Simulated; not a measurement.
# Ni4SiO8, PBE: a self-consistent calculation at fixed positions

Program: an electronic-structure code (development build), plane waves with its own PAW datasets. The cell is a crystal's, with a point defect. It was generated, and needn't be a real material.

## Input

Lengths are in Å, energies in eV and positions fractional. Keys for the starting density, mixing and convergence are left out.

```yaml
crystal:
  lattice:
    - [0.012336, 4.146852, 3.971369]
    - [3.988272, 0.028826, 3.954879]
    - [3.986749, 4.12884, 0.030349]
  atoms:
    - { symbol: Ni, position: [0.604902, 0.61766, 0.639792] }
    - { symbol: Ni, position: [0.123428, 0.640969, 0.618057] }
    - { symbol: Ni, position: [0.634352, 0.63326, 0.117089] }
    - { symbol: Ni, position: [0.609627, 0.13392, 0.632549] }
    - { symbol: Si, position: [0.994682, 0.007447, 0.002008] }
    - { symbol: O, position: [0.385494, 0.371383, 0.368296] }
    - { symbol: O, position: [0.357994, 0.873007, 0.891321] }
    - { symbol: O, position: [0.363901, 0.363615, 0.913659] }
    - { symbol: O, position: [0.8937, 0.333931, 0.879728] }
    - { symbol: O, position: [0.895312, 0.375904, 0.348789] }
    - { symbol: O, position: [0.88108, 0.883203, 0.880979] }
    - { symbol: O, position: [0.371503, 0.912422, 0.374749] }
    - { symbol: O, position: [0.90343, 0.882386, 0.362602] }
kpoints:
  mp_grid: { grid: [4, 4, 4], shift: [0.0, 0.5, 0.0] }
magnetization:
  spin_polarized: false
scf:
  occupations: { method: fermi_dirac }
  lower_state_search: "off"
hamiltonian:
  pseudopotentials: { kind: paw }
  xc: pbe
basis:
  ecutwfc: 420
```

## Result

- Free energy: -28524.4097 eV per cell, -2194.1854 eV per atom (its zero depends on the PAW datasets)
- Energy extrapolated to zero smearing: -28524.1586 eV per cell
- Valence electrons: 124
- k-points at the start of the run: 32
- Spin: not polarised

Electrons near each atom are the smooth valence density's integral over a sphere (radii in Å: Ni 1.38, Si 1.40, O 0.95). The spheres may overlap, only waves up to 11 Å⁻¹ are summed, and the values aren't ionic charges.

| Atom | Electrons |
|---|---|
| Ni 1 | 17.68 |
| Ni 2 | 17.76 |
| Ni 3 | 17.79 |
| Ni 4 | 17.75 |
| Si 5 | 7.07 |
| O 6 | 5.45 |
| O 7 | 5.78 |
| O 8 | 5.43 |
| O 9 | 5.89 |
| O 10 | 5.41 |
| O 11 | 5.80 |
| O 12 | 5.41 |
| O 13 | 5.77 |

Long-wave Fourier components of the smooth valence density, as its integral over the cell times exp(-iG·r), in electrons:

| h k l | d, Å | Re | Im |
|---|---|---|---|
| 1 1 1 | 4.664 | -20.6 | -18.6 |
| 1 0 0 | 4.645 | -19.4 | 18.0 |
| 0 1 0 | 4.620 | -16.9 | 19.9 |
| 0 0 1 | 4.617 | -15.8 | 20.9 |
| 1 0 1 | 4.123 | 2.33 | 0.10 |
| 0 1 1 | 3.981 | 0.81 | 0.02 |
| 1 1 0 | 3.948 | 4.03 | 0.20 |
| 2 1 1 | 2.868 | 0.81 | -4.09 |
| 1 1 2 | 2.868 | 0.90 | 1.72 |
| 1 -1 0 | 2.860 | 1.38 | -2.64 |
| 0 1 -1 | 2.835 | 0.96 | -0.07 |
| 1 2 1 | 2.808 | 1.29 | -4.11 |
| 1 0 -1 | 2.798 | 1.00 | 5.98 |
| 2 1 2 | 2.479 | 16.6 | -16.2 |

This state isn't known to be the ground state.
